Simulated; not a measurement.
# Er2Sn2Pd4, a composed functional: a self-consistent calculation at fixed positions

Program: an electronic-structure code (development build), plane waves with its own PAW datasets. The cell is strained, with displaced atoms. It was generated, and needn't be a real material.

## Input

Lengths are in Å, energies in eV and positions fractional. Keys for the starting density, mixing and convergence are left out.

```yaml
crystal:
  lattice:
    - [-3.374964, -0.053633, 3.420696]
    - [3.303754, 0.003349, 3.349486]
    - [0.056982, 6.736833, -0.050283]
  atoms:
    - { symbol: Er, position: [0.03693, 0.007612, 0.000711] }
    - { symbol: Er, position: [0.507664, 0.478417, 0.477713] }
    - { symbol: Sn, position: [0.982273, 0.049211, 0.459157] }
    - { symbol: Sn, position: [0.489847, 0.529516, 0.044492] }
    - { symbol: Pd, position: [0.067242, 0.436947, 0.243352] }
    - { symbol: Pd, position: [0.469874, 0.997937, 0.76789] }
    - { symbol: Pd, position: [0.972443, 0.404733, 0.741731] }
    - { symbol: Pd, position: [0.512981, 0.045737, 0.264217] }
kpoints:
  mp_grid: { grid: [4, 4, 3], shift: [0.0, 0.5, 0.5] }
magnetization:
  spin_polarized: false
scf:
  occupations: { method: gaussian, width: 0.0101 }
  lower_state_search: standard
hamiltonian:
  pseudopotentials: { kind: paw }
  xc: { exchange: r2scan, correlation: pbe }
basis:
  ecutwfc: 500
```

## Result

- Free energy: -64209.8511 eV per cell, -8026.2314 eV per atom (its zero depends on the PAW datasets)
- Energy extrapolated to zero smearing: -64209.8496 eV per cell
- Valence electrons: 144
- k-points at the start of the run: 24
- Spin: not polarised

Electrons near each atom are the smooth valence density's integral over a sphere (radii in Å: Er 1.40, Sn 1.40, Pd 1.40). The spheres may overlap, only waves up to 11 Å⁻¹ are summed, and the values aren't ionic charges.

| Atom | Electrons |
|---|---|
| Er 1 | 20.21 |
| Er 2 | 20.22 |
| Sn 3 | 12.56 |
| Sn 4 | 12.41 |
| Pd 5 | 17.75 |
| Pd 6 | 17.29 |
| Pd 7 | 17.40 |
| Pd 8 | 17.61 |

Long-wave Fourier components of the smooth valence density, as the integral over the cell of the density times exp(-iG·r), in electrons:

| h k l | d, Å | Re | Im |
|---|---|---|---|
| 0 0 1 | 6.736 | 0.33 | -9.41 |
| 1 0 0 | 4.804 | -1.78 | -8.00 |
| 0 1 0 | 4.704 | 3.00 | -22.9 |
| 1 0 -1 | 3.953 | 17.6 | -10.9 |
| 1 0 1 | 3.870 | 9.27 | -3.35 |
| 0 1 1 | 3.860 | 12.9 | 11.0 |
| 0 1 -1 | 3.854 | 17.3 | 2.21 |
| 1 1 0 | 3.384 | 2.03 | -12.4 |
| 0 0 2 | 3.368 | -4.37 | 6.57 |
| 1 -1 0 | 3.338 | 2.25 | 9.86 |
| 1 1 -1 | 3.042 | -15.4 | -1.38 |
| 1 -1 -1 | 3.011 | -3.91 | 7.71 |
| 1 1 1 | 3.006 | 13.9 | -8.50 |
| 1 -1 1 | 2.971 | 4.86 | -10.0 |

This state isn't known to be the ground state. Spin polarisation was switched off, and a magnetic state may lie much lower.
